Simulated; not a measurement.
# PdBi2, r2SCAN with spin-orbit coupling: a self-consistent calculation at fixed positions

Program: an electronic-structure code (development build), plane waves with its own PAW datasets. The cell matches entry 9012857 of the Crystallography Open Database, at 1.025 times its volume per atom.

## Input

Lengths are in Å, energies in eV and positions fractional. Keys for the starting density, mixing and convergence are left out.

```yaml
crystal:
  lattice:
    - [0.0, 3.389296, 0.0]
    - [3.389296, 0.0, 0.0]
    - [1.694648, 1.694648, -6.544205]
  atoms:
    - { symbol: Pd, position: [0.0, 0.0, 0.0], spin: 1, spin_axis: [0.24316, 0.24316, -0.93901] }
    - { symbol: Bi, position: [0.363, 0.363, 0.274] }
    - { symbol: Bi, position: [0.637, 0.637, 0.726] }
kpoints:
  mp_grid: { grid: [6, 6, 3], shift: [0.0, 0.0, 0.5] }
magnetization:
  noncollinear: true
  spin_orbit: true
scf:
  occupations: { method: fermi_dirac }
hamiltonian:
  pseudopotentials: { kind: paw_fr }
  xc: r2scan
basis:
  ecutwfc: 500
```

## Result

- Free energy: -31733.6052 eV per cell, -10577.8684 eV per atom (its zero depends on the PAW datasets)
- Energy extrapolated to zero smearing: -31733.5742 eV per cell
- Valence electrons: 48
- k-points at the start of the run: 34
- Spin: spinor wavefunctions, with every site's spin moment under 0.01 μB

Electrons near each atom are the smooth valence density's integral over a sphere (radii in Å: Pd 1.40, Bi 1.40). The spheres may overlap, only waves up to 11 Å⁻¹ are summed, and the values aren't ionic charges.

| Atom | Electrons |
|---|---|
| Pd 1 | 17.24 |
| Bi 2 | 12.85 |
| Bi 3 | 12.85 |

Long-wave Fourier components of the smooth valence density, as its integral over the cell times exp(-iG·r), in electrons:

| h k l | d, Å | Re | Im |
|---|---|---|---|
| 0 0 1 | 6.544 | 12.5 | 0.00 |
| 0 1 0 | 3.281 | 1.23 | 0.00 |
| 0 1 1 | 3.281 | 1.23 | 0.00 |
| 1 0 0 | 3.281 | 1.23 | 0.00 |
| 1 0 1 | 3.281 | 1.23 | 0.00 |
| 0 0 2 | 3.272 | -4.02 | 0.00 |
| 0 1 2 | 2.676 | 22.3 | 0.00 |
| 0 1 -1 | 2.676 | 22.3 | 0.00 |
| 1 0 2 | 2.676 | 22.3 | 0.00 |
| 1 0 -1 | 2.676 | 22.3 | 0.00 |
| 1 1 1 | 2.397 | 21.3 | 0.00 |
| 1 -1 0 | 2.397 | 21.3 | 0.00 |
| 1 1 0 | 2.250 | 7.06 | 0.00 |
| 1 1 2 | 2.250 | 7.06 | 0.00 |

This state isn't known to be the ground state.
